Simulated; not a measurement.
# Ce2N2, PBE +U: a self-consistent calculation at fixed positions

Program: an electronic-structure code (development build), plane waves with its own PAW datasets. The cell is strained, with displaced atoms. It was generated, and needn't be a real material.

## Input

Lengths are in Å, energies in eV and positions fractional. Keys for the starting density, mixing and convergence are left out.

```yaml
crystal:
  lattice:
    - [-2.634171, 5.053787, 2.510424]
    - [2.548294, 0.025861, 2.372825]
    - [2.626655, 2.549385, -0.052499]
  atoms:
    - { symbol: Ce, position: [0.001185, 0.005252, 0.000665], spin: 1.0 }
    - { symbol: Ce, position: [0.503593, 0.489316, 0.000737], spin: -1.0 }
    - { symbol: "N", position: [0.245999, 0.751966, 0.500954], spin: 0.0 }
    - { symbol: "N", position: [0.749826, 0.257829, 0.502035], spin: 0.0 }
kpoints:
  mp_grid: { grid: [3, 6, 6], shift: [0.5, 0.0, 0.5] }
magnetization:
  spin_polarized: true
scf:
  occupations: { method: fermi_dirac }
hamiltonian:
  pseudopotentials: { kind: paw }
  xc: pbe
  hubbard:
    projectors: all-electron-ortho-atomic
    sites:
      - { species: Ce, l: f, u_eff: 4.47 }
      - { species: "N", l: p, u_eff: 0.0 }
    v: [{ species: [Ce, "N"], l: [f, p], v: 0.84, r_cut: 2.896 }]
basis:
  ecutwfc: 420
```

## Result

- Free energy: -13922.5811 eV per cell, -3480.6453 eV per atom (its zero depends on the PAW datasets)
- Energy extrapolated to zero smearing: -13922.5598 eV per cell
- Valence electrons: 34
- k-points at the start of the run: 54
- Spin: collinear
- Total spin moment of the cell: about 0.0 μB

Electrons near each atom are the smooth valence density's integral over a sphere (radii in Å: Ce 1.40, N 1.02). The spheres may overlap, only waves up to 11 Å⁻¹ are summed, and the values aren't ionic charges. The spin moments are the program's own, from other spheres that don't overlap.

| Atom | Electrons | Spin moment, μB |
|---|---|---|
| Ce 1 | 9.50 | 0.83 |
| Ce 2 | 9.50 | -0.86 |
| N 3 | 4.85 | 0.00 |
| N 4 | 4.85 | 0.00 |

Long-wave Fourier components of the smooth valence density, as its integral over the cell times exp(-iG·r), in electrons:

| h k l | d, Å | Re | Im |
|---|---|---|---|
| 1 0 0 | 5.903 | 0.12 | 0.14 |
| 0 1 1 | 3.086 | 0.16 | -0.49 |
| 1 0 1 | 3.068 | -0.12 | 0.07 |
| 0 0 1 | 2.964 | 2.09 | 0.03 |
| 2 0 0 | 2.952 | 2.05 | -0.46 |
| 0 1 0 | 2.915 | -0.13 | -0.44 |
| 1 1 1 | 2.884 | 1.85 | 0.17 |
| 1 -1 0 | 2.845 | 1.72 | -0.58 |
| 1 -1 -1 | 2.606 | 13.3 | 0.14 |
| 2 0 1 | 2.531 | 12.6 | -0.12 |
| 1 1 0 | 2.431 | 11.6 | -0.09 |
| 1 0 -1 | 2.365 | -0.05 | 0.04 |
| 2 -1 0 | 2.314 | -0.02 | 0.34 |
| 2 1 1 | 2.277 | -0.24 | -0.17 |

This state isn't known to be the ground state. An open f shell has many self-consistent states, and a run often ends in a higher one.
